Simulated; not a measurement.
# Cr2Te2, r2SCAN with spin-orbit coupling: a self-consistent calculation at fixed positions

Program: an electronic-structure code (development build), plane waves with its own PAW datasets. The cell matches entry 9008891 of the Crystallography Open Database, at 0.982 times its volume per atom.

## Input

Lengths are in Å, energies in eV and positions fractional. Keys for the starting density, mixing and convergence are left out.

```yaml
crystal:
  lattice:
    - [3.956898, 0.0, 0.0]
    - [-1.978449, 3.426777, 0.0]
    - [0.0, 0.0, 6.173398]
  atoms:
    - { symbol: Cr, position: [0.0, 0.0, 0.0] }
    - { symbol: Cr, position: [0.0, 0.0, 0.5] }
    - { symbol: Te, position: [0.33333, 0.66667, 0.25] }
    - { symbol: Te, position: [0.66666, 0.33333, 0.75] }
kpoints:
  mp_grid: { grid: [5, 5, 3], shift: [0.0, 0.0, 0.5] }
magnetization:
  noncollinear: true
  spin_orbit: true
scf:
  occupations: { method: cold, width: 0.1025 }
hamiltonian:
  pseudopotentials: { kind: paw_fr }
  xc: r2scan
basis:
  ecutwfc: 500
```

## Result

- Free energy: -20727.6484 eV per cell, -5181.9121 eV per atom (its zero depends on the PAW datasets)
- Energy extrapolated to zero smearing: -20727.6480 eV per cell
- Valence electrons: 60
- k-points at the start of the run: 10
- Spin: spinor wavefunctions, with every site's spin moment under 0.01 μB

Electrons near each atom are the smooth valence density's integral over a sphere (radii in Å: Cr 1.40, Te 1.40). The spheres may overlap, only waves up to 11 Å⁻¹ are summed, and the values aren't ionic charges.

| Atom | Electrons |
|---|---|
| Cr 1 | 13.21 |
| Cr 2 | 13.21 |
| Te 3 | 14.25 |
| Te 4 | 14.25 |

Long-wave Fourier components of the smooth valence density, as its integral over the cell times exp(-iG·r), in electrons:

| h k l | d, Å | Re | Im |
|---|---|---|---|
| 1 0 0 | 3.427 | 9.90 | 0.00 |
| 0 1 0 | 3.427 | 9.90 | 0.00 |
| 1 -1 0 | 3.427 | 9.90 | 0.00 |
| 0 0 2 | 3.087 | -0.15 | 0.00 |
| 1 0 1 | 2.996 | -16.2 | 0.00 |
| 1 0 -1 | 2.996 | 16.2 | 0.00 |
| 0 1 1 | 2.996 | 16.2 | 0.00 |
| 0 1 -1 | 2.996 | -16.2 | 0.00 |
| 1 -1 1 | 2.996 | 16.2 | 0.00 |
| 1 -1 -1 | 2.996 | -16.2 | 0.00 |
| 1 0 2 | 2.293 | 22.2 | 0.00 |
| 1 0 -2 | 2.293 | 22.2 | 0.00 |
| 0 1 2 | 2.293 | 22.2 | 0.00 |
| 0 1 -2 | 2.293 | 22.2 | 0.00 |

A later search on this cell and these settings reached a state 939 meV per atom lower, so the state above isn't the ground state.
